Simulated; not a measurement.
# PbAu2, PBE: a self-consistent calculation at fixed positions

Program: an electronic-structure code (development build), plane waves with its own PAW datasets. The cell is a known structure type with other elements put in, then strained and with its atoms displaced. It was generated, and needn't be a real material.

## Input

Lengths are in Å, energies in eV and positions fractional. Keys for the starting density, mixing and convergence are left out.

```yaml
crystal:
  lattice:
    - [0.030715, 3.296013, 3.302519]
    - [3.267398, 0.051497, 3.281737]
    - [3.313736, 3.32157, 0.005159]
  atoms:
    - { symbol: Pb, position: [0.125597, 0.054546, 0.908662] }
    - { symbol: Au, position: [0.246151, 0.261096, 0.26496] }
    - { symbol: Au, position: [0.482249, 0.458267, 0.543664] }
kpoints:
  mp_grid: { grid: [5, 5, 5], shift: [0.0, 0.0, 0.0] }
magnetization:
  spin_polarized: false
scf:
  occupations: { method: fermi_dirac }
  lower_state_search: "off"
hamiltonian:
  pseudopotentials: { kind: paw }
  xc: pbe
basis:
  ecutwfc: 420
```

## Result

- Free energy: -38203.7795 eV per cell, -12734.5932 eV per atom (its zero depends on the PAW datasets)
- Energy extrapolated to zero smearing: -38203.7623 eV per cell
- Valence electrons: 52
- k-points at the start of the run: 63
- Spin: not polarised

Electrons near each atom are the smooth valence density's integral over a sphere (radii in Å: Pb 1.40, Au 1.40). The spheres may overlap, only waves up to 11 Å⁻¹ are summed, and the values aren't ionic charges.

| Atom | Electrons |
|---|---|
| Pb 1 | 12.24 |
| Au 2 | 18.02 |
| Au 3 | 17.93 |

Long-wave Fourier components of the smooth valence density, as its integral over the cell times exp(-iG·r), in electrons:

| h k l | d, Å | Re | Im |
|---|---|---|---|
| 1 1 1 | 3.824 | -4.15 | 7.55 |
| 0 0 1 | 3.816 | -7.03 | -5.11 |
| 1 0 0 | 3.776 | -6.96 | -21.9 |
| 0 1 0 | 3.745 | -5.70 | -20.4 |
| 1 1 0 | 3.289 | 2.63 | -2.10 |
| 1 0 1 | 3.282 | 7.81 | -2.90 |
| 0 1 1 | 3.275 | 8.08 | 3.76 |
| 1 1 2 | 2.346 | 23.0 | -3.56 |
| 2 1 1 | 2.333 | 18.7 | -4.46 |
| 1 0 -1 | 2.326 | 18.1 | -0.90 |
| 1 2 1 | 2.315 | 20.2 | -2.89 |
| 0 1 -1 | 2.314 | 19.6 | 0.51 |
| 1 -1 0 | 2.291 | 22.1 | -2.83 |
| 2 1 2 | 1.996 | -5.46 | -9.41 |

This state isn't known to be the ground state.
